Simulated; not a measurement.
# Ru2O4, r2SCAN +U: a self-consistent calculation at fixed positions

Program: an electronic-structure code (development build), plane waves with its own PAW datasets. The cell is a known structure type with other elements put in, at an estimated volume. It was generated, and needn't be a real material.

## Input

Lengths are in Å, energies in eV and positions fractional. Keys for the starting density, mixing and convergence are left out.

```yaml
crystal:
  lattice:
    - [4.71230335, 0.0, 0.0]
    - [0.0, 4.71230335, 0.0]
    - [0.0, 0.0, 3.09764051]
  atoms:
    - { symbol: Ru, position: [0.0, 0.0, 0.0], spin: 4.0 }
    - { symbol: Ru, position: [0.5, 0.5, 0.5], spin: -4.0 }
    - { symbol: O, position: [0.304, 0.304, 0.0] }
    - { symbol: O, position: [0.696, 0.696, 0.0] }
    - { symbol: O, position: [0.804, 0.196, 0.5] }
    - { symbol: O, position: [0.196, 0.804, 0.5] }
kpoints:
  mp_grid: { grid: [4, 4, 6], shift: [0.5, 0.5, 0.0] }
magnetization:
  spin_polarized: true
scf:
  occupations: { method: gaussian, width: 0.0238 }
hamiltonian:
  pseudopotentials: { kind: paw }
  xc: r2scan
  hubbard:
    projectors: all-electron-ortho-atomic
    sites: [{ species: Ru, l: d, u_eff: 3.1 }]
basis:
  ecutwfc: 500
```

## Result

- Free energy: -14047.3959 eV per cell, -2341.2326 eV per atom (its zero depends on the PAW datasets)
- Energy extrapolated to zero smearing: -14047.3959 eV per cell
- Valence electrons: 56
- k-points at the start of the run: 24
- Spin: collinear
- Total spin moment of the cell: about 0.0 μB

Electrons near each atom are the smooth valence density's integral over a sphere (radii in Å: Ru 1.40, O 0.95). The spheres may overlap, only waves up to 11 Å⁻¹ are summed, and the values aren't ionic charges. The spin moments are the program's own, from other spheres that don't overlap.

| Atom | Electrons | Spin moment, μB |
|---|---|---|
| Ru 1 | 15.30 | 1.22 |
| Ru 2 | 15.30 | -1.22 |
| O 3 | 5.72 | -0.02 |
| O 4 | 5.72 | -0.02 |
| O 5 | 5.72 | 0.02 |
| O 6 | 5.72 | 0.02 |

Long-wave Fourier components of the smooth valence density, as its integral over the cell times exp(-iG·r), in electrons:

| h k l | d, Å | Re | Im |
|---|---|---|---|
| 1 1 0 | 3.332 | 22.5 | 0.00 |
| 1 -1 0 | 3.332 | 22.5 | 0.00 |
| 0 1 1 | 2.588 | 11.0 | 0.00 |
| 0 1 -1 | 2.588 | 11.0 | 0.00 |
| 1 0 1 | 2.588 | 11.0 | 0.00 |
| 1 0 -1 | 2.588 | 11.0 | 0.00 |
| 0 2 0 | 2.356 | 3.36 | 0.00 |
| 2 0 0 | 2.356 | 3.36 | 0.00 |
| 1 1 1 | 2.269 | -12.4 | 0.00 |
| 1 1 -1 | 2.269 | -12.4 | 0.00 |
| 1 -1 1 | 2.269 | 12.4 | 0.00 |
| 1 -1 -1 | 2.269 | 12.4 | 0.00 |
| 1 2 0 | 2.107 | 7.84 | 0.00 |
| 1 -2 0 | 2.107 | -7.84 | 0.00 |

This state isn't known to be the ground state.
